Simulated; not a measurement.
# O4TbAu2Te, PBE: a self-consistent calculation at fixed positions

Program: an electronic-structure code (development build), plane waves with its own PAW datasets. The cell is a known structure type with other elements put in, then strained and with its atoms displaced. It was generated, and needn't be a real material.

## Input

Lengths are in Å, energies in eV and positions fractional. Keys for the starting density, mixing and convergence are left out.

```yaml
crystal:
  lattice:
    - [3.687194, -0.025713, -0.013783]
    - [-0.025713, 3.667782, -0.005327]
    - [-0.033715, -0.013031, 8.805642]
  atoms:
    - { symbol: O, position: [0.501268, 0.011389, 0.860571] }
    - { symbol: O, position: [0.005782, 0.502228, 0.857134] }
    - { symbol: O, position: [0.515239, 0.985165, 0.141187] }
    - { symbol: O, position: [0.983125, 0.508876, 0.145775] }
    - { symbol: Tb, position: [0.996033, 0.001418, 0.995351] }
    - { symbol: Au, position: [0.499565, 0.49675, 0.73846] }
    - { symbol: Au, position: [0.478435, 0.522833, 0.25577] }
    - { symbol: Te, position: [0.986171, 0.996657, 0.502748] }
kpoints:
  mp_grid: { grid: [5, 5, 2], shift: [0.5, 0.0, 0.0] }
magnetization:
  spin_polarized: false
scf:
  occupations: { method: fermi_dirac }
  lower_state_search: "off"
hamiltonian:
  pseudopotentials: { kind: paw }
  xc: pbe
basis:
  ecutwfc: 420
```

## Result

- Free energy: -45481.2599 eV per cell, -5685.1575 eV per atom (its zero depends on the PAW datasets)
- Energy extrapolated to zero smearing: -45480.8918 eV per cell
- Valence electrons: 97
- k-points at the start of the run: 26
- Spin: not polarised

Electrons near each atom are the smooth valence density's integral over a sphere (radii in Å: O 0.95, Tb 1.40, Au 1.40, Te 1.40). The spheres may overlap, only waves up to 11 Å⁻¹ are summed, and the values aren't ionic charges.

| Atom | Electrons |
|---|---|
| O 1 | 5.69 |
| O 2 | 5.68 |
| O 3 | 5.69 |
| O 4 | 5.67 |
| Tb 5 | 17.33 |
| Au 6 | 17.88 |
| Au 7 | 17.98 |
| Te 8 | 13.84 |

Long-wave Fourier components of the smooth valence density, as its integral over the cell times exp(-iG·r), in electrons:

| h k l | d, Å | Re | Im |
|---|---|---|---|
| 0 0 1 | 8.805 | 15.4 | 0.64 |
| 0 0 2 | 4.403 | -7.40 | -0.57 |
| 1 0 0 | 3.687 | -2.67 | 0.27 |
| 0 1 0 | 3.667 | -2.62 | 2.21 |
| 1 0 -1 | 3.410 | 4.58 | -0.41 |
| 1 0 1 | 3.392 | 2.85 | 0.42 |
| 0 1 -1 | 3.389 | 1.22 | -0.57 |
| 0 1 1 | 3.382 | 6.90 | 0.32 |
| 0 0 3 | 2.935 | -9.55 | 2.02 |
| 1 0 -2 | 2.837 | 40.3 | 1.22 |
| 0 1 -2 | 2.822 | 41.3 | -2.48 |
| 1 0 2 | 2.816 | 42.2 | 3.54 |
| 0 1 2 | 2.814 | 42.6 | -0.22 |
| 1 -1 0 | 2.619 | 22.6 | 3.48 |

This state isn't known to be the ground state.
